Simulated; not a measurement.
# TmZn5, a composed functional: a self-consistent calculation at fixed positions

Program: an electronic-structure code (development build), plane waves with its own PAW datasets. The cell is a known structure type with other elements put in, at an estimated volume. It was generated, and needn't be a real material.

## Input

Lengths are in Å, energies in eV and positions fractional. Keys for the starting density, mixing and convergence are left out.

```yaml
crystal:
  lattice:
    - [2.708545, 4.691334, 0.0]
    - [-2.708545, 4.691334, 0.0]
    - [0.0, 0.0, 4.203726]
  atoms:
    - { symbol: Tm, position: [0.0, 0.0, 0.0] }
    - { symbol: Zn, position: [0.5, 0.5, 0.5] }
    - { symbol: Zn, position: [0.5, 0.0, 0.5] }
    - { symbol: Zn, position: [0.0, 0.5, 0.5] }
    - { symbol: Zn, position: [0.3333, 0.3334, 0.0] }
    - { symbol: Zn, position: [0.6666, 0.6667, 0.0] }
kpoints:
  mp_grid: { grid: [4, 4, 4], shift: [0.0, 0.0, 0.5] }
magnetization:
  spin_polarized: false
scf:
  occupations: { method: fermi_dirac }
hamiltonian:
  pseudopotentials: { kind: paw }
  xc: { exchange: r2scan, correlation: pbesol }
basis:
  ecutwfc: 500
```

## Result

- Free energy: -29587.7020 eV per cell, -4931.2837 eV per atom (its zero depends on the PAW datasets)
- Energy extrapolated to zero smearing: -29587.5244 eV per cell
- Valence electrons: 83
- k-points at the start of the run: 32 (the crystal's symmetry wasn't imposed)
- Spin: not polarised

Electrons near each atom are the smooth valence density's integral over a sphere (radii in Å: Tm 1.40, Zn 1.40). The spheres may overlap, only waves up to 11 Å⁻¹ are summed, and the values aren't ionic charges.

| Atom | Electrons |
|---|---|
| Tm 1 | 20.66 |
| Zn 2 | 11.33 |
| Zn 3 | 11.34 |
| Zn 4 | 11.34 |
| Zn 5 | 11.39 |
| Zn 6 | 11.39 |

Long-wave Fourier components of the smooth valence density, as the integral over the cell of the density times exp(-iG·r), in electrons:

| h k l | d, Å | Re | Im |
|---|---|---|---|
| 0 1 0 | 4.691 | -1.26 | 0.00 |
| 1 0 0 | 4.691 | -1.26 | 0.00 |
| 1 1 0 | 4.691 | -1.25 | 0.00 |
| 0 0 1 | 4.204 | 8.56 | 0.00 |
| 0 1 1 | 3.131 | 16.1 | 0.00 |
| 0 1 -1 | 3.131 | 16.1 | 0.00 |
| 1 0 1 | 3.131 | 16.1 | 0.00 |
| 1 0 -1 | 3.131 | 16.1 | 0.00 |
| 1 1 1 | 3.131 | 16.1 | 0.00 |
| 1 1 -1 | 3.131 | 16.1 | 0.00 |
| 1 -1 0 | 2.708 | 22.7 | 0.01 |
| 1 2 0 | 2.708 | 22.7 | -0.01 |
| 2 1 0 | 2.708 | 22.7 | 0.01 |
| 0 2 0 | 2.346 | 27.8 | 0.00 |

This state isn't known to be the ground state. Spin polarisation was switched off, and a magnetic state may lie much lower.
